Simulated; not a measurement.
# Rb4Cu2Cl8, PBEsol: a self-consistent calculation at fixed positions

Program: an electronic-structure code (development build), plane waves with its own PAW datasets. The cell is a slab in vacuum. It was generated, and needn't be a real material.

## Input

Lengths are in Å, energies in eV and positions fractional. Keys for the starting density, mixing and convergence are left out.

```yaml
crystal:
  lattice:
    - [10.940556, 0.0, 0.0]
    - [2.146717, 6.692896, 0.0]
    - [0.0, 0.0, 21.07017941]
  atoms:
    - { symbol: Rb, position: [0.67778, 0.662639, 0.41216889] }
    - { symbol: Rb, position: [0.179336, 0.906239, 0.42235017] }
    - { symbol: Rb, position: [0.993873, 0.474551, 0.53354586] }
    - { symbol: Rb, position: [0.469704, 0.250254, 0.53182813] }
    - { symbol: Cu, position: [0.830738, 0.093506, 0.4752316], spin: 1.0 }
    - { symbol: Cu, position: [0.644998, 0.672431, 0.59658626], spin: 1.0 }
    - { symbol: Cl, position: [0.711149, 0.35237, 0.53178909] }
    - { symbol: Cl, position: [0.947872, 0.282134, 0.40341375] }
    - { symbol: Cl, position: [0.922347, 0.819612, 0.41960945] }
    - { symbol: Cl, position: [0.715498, 0.862777, 0.543128] }
    - { symbol: Cl, position: [0.017653, 0.971356, 0.54151464] }
    - { symbol: Cl, position: [0.432486, 0.790964, 0.51778038] }
    - { symbol: Cl, position: [0.64264, 0.17176, 0.40348465] }
    - { symbol: Cl, position: [0.217851, 0.416976, 0.42257803] }
kpoints:
  mp_grid: { grid: [2, 3, 1], shift: [0.0, 0.5, 0.0] }
magnetization:
  spin_polarized: true
scf:
  occupations: { method: cold, width: 0.0172 }
hamiltonian:
  pseudopotentials: { kind: paw }
  xc: pbesol
efield:
  axis: 3
  dipole_correction: true
  amplitude: 0.06
basis:
  ecutwfc: 420
```

## Result

- Free energy: -34546.5948 eV per cell, -2467.6139 eV per atom (its zero depends on the PAW datasets)
- Energy extrapolated to zero smearing: -34546.5948 eV per cell
- Valence electrons: 130
- k-points at the start of the run: 4
- Spin: collinear
- Total spin moment of the cell: about 2.0 μB

Electrons near each atom are the smooth valence density's integral over a sphere (radii in Å: Rb 1.40, Cu 1.40, Cl 1.28). The spheres may overlap, only waves up to 11 Å⁻¹ are summed, and the values aren't ionic charges. The spin moments are the program's own, from other spheres that don't overlap.

| Atom | Electrons | Spin moment, μB |
|---|---|---|
| Rb 1 | 7.44 | 0.00 |
| Rb 2 | 7.47 | 0.00 |
| Rb 3 | 7.45 | 0.00 |
| Rb 4 | 7.46 | 0.00 |
| Cu 5 | 18.50 | 0.58 |
| Cu 6 | 18.34 | 0.12 |
| Cl 7 | 6.25 | 0.05 |
| Cl 8 | 6.11 | 0.23 |
| Cl 9 | 6.21 | 0.15 |
| Cl 10 | 6.30 | 0.04 |
| Cl 11 | 6.17 | 0.13 |
| Cl 12 | 6.14 | 0.05 |
| Cl 13 | 6.14 | 0.17 |
| Cl 14 | 6.09 | 0.22 |

Long-wave Fourier components of the smooth valence density, as its integral over the cell times exp(-iG·r), in electrons:

| h k l | d, Å | Re | Im |
|---|---|---|---|
| 0 0 1 | 21.070 | -117 | -6.19 |
| 0 0 2 | 10.535 | 83.9 | 9.00 |
| 1 0 0 | 10.418 | 4.78 | 42.8 |
| 1 0 1 | 9.339 | -10.3 | -50.0 |
| 1 0 -1 | 9.339 | -0.20 | -26.4 |
| 1 0 2 | 7.408 | 14.8 | 45.9 |
| 1 0 -2 | 7.408 | -2.08 | 6.64 |
| 0 0 3 | 7.023 | -42.0 | -7.12 |
| 0 1 0 | 6.693 | 8.53 | 5.48 |
| 1 1 0 | 6.626 | 8.56 | -6.88 |
| 0 1 1 | 6.379 | -19.7 | -9.97 |
| 0 1 -1 | 6.379 | 0.85 | 3.53 |
| 1 1 1 | 6.321 | 0.20 | -3.23 |
| 1 1 -1 | 6.321 | -19.1 | 11.7 |

This state isn't known to be the ground state.
